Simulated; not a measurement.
# CuO2Ca2Cl2, PBE: a self-consistent calculation at fixed positions

Program: an electronic-structure code (development build), plane waves with its own PAW datasets. The cell is a slab in vacuum. It was generated, and needn't be a real material.

## Input

Lengths are in Å, energies in eV and positions fractional. Keys for the starting density, mixing and convergence are left out.

```yaml
crystal:
  lattice:
    - [7.995341, 0.0, 0.0]
    - [-1.127839, 3.695663, 0.0]
    - [0.0, 0.0, 14.175153]
  atoms:
    - { symbol: Cu, position: [0.095958, 0.042933, 0.191037] }
    - { symbol: O, position: [0.072202, 0.418615, 0.179685] }
    - { symbol: O, position: [0.026529, 0.996203, 0.068478] }
    - { symbol: Ca, position: [0.215795, 0.667993, 0.028682] }
    - { symbol: Ca, position: [0.810626, 0.439648, 0.086494] }
    - { symbol: Cl, position: [0.724182, 0.815353, 0.224369] }
    - { symbol: Cl, position: [0.470745, 0.272651, 0.167106] }
kpoints:
  mp_grid: { grid: [3, 5, 1], shift: [0.0, 0.0, 0.0] }
magnetization:
  spin_polarized: false
scf:
  occupations: { method: fermi_dirac }
  lower_state_search: "off"
hamiltonian:
  pseudopotentials: { kind: paw }
  xc: pbe
basis:
  ecutwfc: 420
```

## Result

- Free energy: -13554.1078 eV per cell, -1936.3011 eV per atom (its zero depends on the PAW datasets)
- Energy extrapolated to zero smearing: -13554.0593 eV per cell
- Valence electrons: 65
- k-points at the start of the run: 8
- Spin: not polarised

Electrons near each atom are the smooth valence density's integral over a sphere (radii in Å: Cu 1.40, O 0.95, Ca 1.40, Cl 1.28). The spheres may overlap, only waves up to 11 Å⁻¹ are summed, and the values aren't ionic charges.

| Atom | Electrons |
|---|---|
| Cu 1 | 19.99 |
| O 2 | 5.85 |
| O 3 | 5.63 |
| Ca 4 | 8.41 |
| Ca 5 | 8.47 |
| Cl 6 | 6.20 |
| Cl 7 | 6.15 |

Long-wave Fourier components of the smooth valence density, as its integral over the cell times exp(-iG·r), in electrons:

| h k l | d, Å | Re | Im |
|---|---|---|---|
| 0 0 1 | 14.175 | 36.7 | -44.9 |
| 1 0 0 | 7.647 | 23.7 | -8.97 |
| 0 0 2 | 7.088 | -10.3 | -39.2 |
| 1 0 1 | 6.730 | 9.68 | -23.0 |
| 1 0 -1 | 6.730 | 18.5 | 9.72 |
| 1 0 2 | 5.198 | -7.89 | -16.1 |
| 1 0 -2 | 5.198 | 1.35 | 15.0 |
| 0 0 3 | 4.725 | -20.8 | -3.31 |
| 1 0 3 | 4.020 | -6.26 | 0.63 |
| 1 0 -3 | 4.020 | -10.9 | 4.55 |
| 2 0 0 | 3.824 | 2.84 | -18.3 |
| 1 -1 0 | 3.789 | 11.5 | -6.63 |
| 0 1 0 | 3.696 | 7.63 | -3.57 |
| 2 0 1 | 3.692 | -16.5 | -12.6 |

This state isn't known to be the ground state.
